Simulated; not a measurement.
# Sn4Nd2, r2SCAN0: a self-consistent calculation at fixed positions

Program: an electronic-structure code (development build), plane waves with its own PAW datasets. The cell is a known structure type with other elements put in, at an estimated volume. It was generated, and needn't be a real material.

## Input

Lengths are in Å, energies in eV and positions fractional. Keys for the starting density, mixing and convergence are left out.

```yaml
crystal:
  lattice:
    - [-3.413677, 3.413677, 3.041801]
    - [3.413677, -3.413677, 3.041801]
    - [3.413677, 3.413677, -3.041801]
  atoms:
    - { symbol: Sn, position: [0.665, 0.165, 0.83] }
    - { symbol: Sn, position: [0.165, 0.335, 0.5] }
    - { symbol: Sn, position: [0.335, 0.835, 0.17] }
    - { symbol: Sn, position: [0.835, 0.665, 0.5] }
    - { symbol: Nd, position: [0.25, 0.25, 0.0] }
    - { symbol: Nd, position: [0.75, 0.75, 0.0] }
kpoints:
  mp_grid: { grid: [2, 2, 2], shift: [0, 0, 0] }
magnetization:
  spin_polarized: false
scf:
  occupations: { method: gaussian, width: 0.0956 }
hamiltonian:
  pseudopotentials: { kind: paw }
  xc: r2scan0
basis:
  ecutwfc: 500
```

## Result

The hybrid ran on the mesh above. Its free energy and density were then corrected to a 4×4×4 mesh, by adding the change that an r2SCAN run showed between the two meshes.

- Free energy: -38831.7022 eV per cell, -6471.9504 eV per atom (its zero depends on the PAW datasets)
- Valence electrons: 84
- Spin: not polarised

Electrons near each atom are the smooth valence density's integral over a sphere (radii in Å: Sn 1.40, Nd 1.40). The spheres may overlap, only waves up to 11 Å⁻¹ are summed, and the values aren't ionic charges.

| Atom | Electrons |
|---|---|
| Sn 1 | 12.37 |
| Sn 2 | 12.37 |
| Sn 3 | 12.37 |
| Sn 4 | 12.37 |
| Nd 5 | 11.91 |
| Nd 6 | 11.91 |

Long-wave Fourier components of the smooth valence density, as the integral over the cell of the density times exp(-iG·r), in electrons:

| h k l | d, Å | Re | Im |
|---|---|---|---|
| 0 0 1 | 4.828 | 8.81 | -0.01 |
| 1 -1 0 | 4.828 | 8.81 | 0.01 |
| 1 -1 1 | 3.414 | -2.36 | 0.00 |
| 1 -1 -1 | 3.414 | -2.35 | -0.01 |
| 1 1 -1 | 3.042 | 19.9 | 0.00 |
| 0 1 1 | 2.729 | 22.5 | 0.02 |
| 0 1 -2 | 2.729 | -22.5 | 0.00 |
| 1 0 1 | 2.729 | -22.5 | 0.00 |
| 1 0 -2 | 2.729 | 22.5 | -0.02 |
| 1 -2 0 | 2.729 | -22.5 | 0.02 |
| 1 -2 1 | 2.729 | 22.5 | 0.00 |
| 2 -1 0 | 2.729 | 22.5 | 0.00 |
| 2 -1 -1 | 2.729 | -22.5 | 0.02 |
| 0 2 -1 | 2.574 | -17.5 | 0.02 |

A later search on this cell and these settings reached a lower state, so the state above isn't the ground state. Spin polarisation was switched off, and a magnetic state may lie much lower.
